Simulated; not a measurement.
# Au2Rb2Se2, r2SCAN: a self-consistent calculation at fixed positions

Program: an electronic-structure code (development build), plane waves with its own PAW datasets. The cell is a known structure type with other elements put in, at an estimated volume, with no exact symmetry. It was generated, and needn't be a real material.

## Input

Lengths are in Å, energies in eV and positions fractional. Keys for the starting density, mixing and convergence are left out.

```yaml
crystal:
  lattice:
    - [3.57500352, 4.18076497, 0.01830417]
    - [3.32359613, -3.97612767, -0.03246651]
    - [0.01408321, -0.04109473, -6.75826534]
  atoms:
    - { symbol: Au, position: [0.998762, 0.980331, 0.94987] }
    - { symbol: Au, position: [0.012247, 0.003433, 0.515309] }
    - { symbol: Rb, position: [0.384779, 0.646601, 0.762806] }
    - { symbol: Rb, position: [0.60262, 0.349091, 0.255009] }
    - { symbol: Se, position: [0.799279, 0.196137, 0.731665] }
    - { symbol: Se, position: [0.189791, 0.798565, 0.25496] }
kpoints:
  mp_grid: { grid: [4, 4, 3], shift: [0.0, 0.0, 0.0] }
magnetization:
  spin_polarized: false
scf:
  occupations: { method: fermi_dirac }
  lower_state_search: "off"
hamiltonian:
  pseudopotentials: { kind: paw }
  xc: r2scan
basis:
  ecutwfc: 500
```

## Result

- Free energy: -43843.4632 eV per cell, -7307.2439 eV per atom (its zero depends on the PAW datasets)
- Energy extrapolated to zero smearing: -43843.4632 eV per cell
- Valence electrons: 88
- k-points at the start of the run: 26
- Spin: not polarised

Electrons near each atom are the smooth valence density's integral over a sphere (radii in Å: Au 1.40, Rb 1.40, Se 1.40). The spheres may overlap, only waves up to 11 Å⁻¹ are summed, and the values aren't ionic charges.

| Atom | Electrons |
|---|---|
| Au 1 | 18.04 |
| Au 2 | 18.13 |
| Rb 3 | 7.47 |
| Rb 4 | 7.46 |
| Se 5 | 15.59 |
| Se 6 | 15.19 |

Long-wave Fourier components of the smooth valence density, as the integral over the cell of the density times exp(-iG·r), in electrons:

| h k l | d, Å | Re | Im |
|---|---|---|---|
| 0 0 1 | 6.758 | -2.57 | 6.80 |
| 1 0 0 | 5.424 | 31.6 | -1.24 |
| 0 1 0 | 5.110 | 32.8 | 1.69 |
| 1 0 -1 | 4.240 | 15.7 | -5.65 |
| 1 0 1 | 4.221 | -18.5 | 5.18 |
| 0 1 1 | 4.098 | 13.2 | 9.67 |
| 1 -1 0 | 4.073 | 7.90 | -2.84 |
| 0 1 -1 | 4.054 | -16.2 | -2.57 |
| 1 -1 -1 | 3.508 | 24.7 | -5.65 |
| 1 -1 1 | 3.469 | -23.1 | 4.09 |
| 1 1 0 | 3.445 | 58.7 | 2.11 |
| 0 0 2 | 3.379 | -9.71 | 4.27 |
| 1 1 1 | 3.075 | 0.25 | 7.35 |
| 1 1 -1 | 3.063 | -4.15 | -2.41 |

This state isn't known to be the ground state.
